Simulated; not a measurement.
# Ga2O6, PBEsol: a self-consistent calculation at fixed positions

Program: an electronic-structure code (development build), plane waves with its own PAW datasets. The cell is a known structure type with other elements put in, then strained and with its atoms displaced. It was generated, and needn't be a real material.

## Input

Lengths are in Å, energies in eV and positions fractional. Keys for the starting density, mixing and convergence are left out.

```yaml
crystal:
  lattice:
    - [4.501937, 0.012478, 0.069057]
    - [-2.240163, 4.043927, 0.057469]
    - [-2.187706, 1.435591, 3.971522]
  atoms:
    - { symbol: Ga, position: [0.005305, 0.031112, 0.957559] }
    - { symbol: Ga, position: [0.47577, 0.461026, 0.488916] }
    - { symbol: O, position: [0.138373, 0.627792, 0.262971] }
    - { symbol: O, position: [0.342316, 0.288074, 0.166982] }
    - { symbol: O, position: [0.685794, 0.849464, 0.214373] }
    - { symbol: O, position: [0.900443, 0.350053, 0.804688] }
    - { symbol: O, position: [0.645708, 0.758314, 0.771978] }
    - { symbol: O, position: [0.260056, 0.164743, 0.713133] }
kpoints:
  mp_grid: { grid: [5, 5, 5], shift: [0.5, 0.5, 0.5] }
magnetization:
  spin_polarized: false
scf:
  occupations: { method: fermi_dirac }
  lower_state_search: "off"
hamiltonian:
  pseudopotentials: { kind: paw }
  xc: pbesol
basis:
  ecutwfc: 420
```

## Result

- Free energy: -10827.9782 eV per cell, -1353.4973 eV per atom (its zero depends on the PAW datasets)
- Energy extrapolated to zero smearing: -10827.8078 eV per cell
- Valence electrons: 62
- k-points at the start of the run: 63
- Spin: not polarised

Electrons near each atom are the smooth valence density's integral over a sphere (radii in Å: Ga 1.40, O 0.95). The spheres may overlap, only waves up to 11 Å⁻¹ are summed, and the values aren't ionic charges.

| Atom | Electrons |
|---|---|
| Ga 1 | 16.78 |
| Ga 2 | 16.05 |
| O 3 | 5.59 |
| O 4 | 5.65 |
| O 5 | 5.55 |
| O 6 | 5.83 |
| O 7 | 5.55 |
| O 8 | 6.04 |

Long-wave Fourier components of the smooth valence density, as its integral over the cell times exp(-iG·r), in electrons:

| h k l | d, Å | Re | Im |
|---|---|---|---|
| 0 0 1 | 3.971 | 4.09 | 2.41 |
| 1 0 0 | 3.797 | -0.62 | -3.42 |
| 0 1 0 | 3.780 | -1.69 | -4.97 |
| 1 -1 -1 | 3.724 | 0.18 | 0.54 |
| 0 1 1 | 3.421 | 23.5 | 3.74 |
| 1 -1 0 | 3.284 | 23.6 | 5.12 |
| 1 0 -1 | 3.215 | 21.4 | -1.59 |
| 1 0 1 | 2.434 | 11.3 | 6.34 |
| 1 -1 -2 | 2.368 | 14.4 | -1.22 |
| 0 1 -1 | 2.348 | 9.08 | -4.45 |
| 1 1 0 | 2.318 | 3.04 | 0.90 |
| 1 -2 -1 | 2.309 | 5.66 | -2.85 |
| 2 -1 -1 | 2.250 | 7.71 | -1.05 |
| 0 1 2 | 2.095 | -1.61 | -4.18 |

This state isn't known to be the ground state.
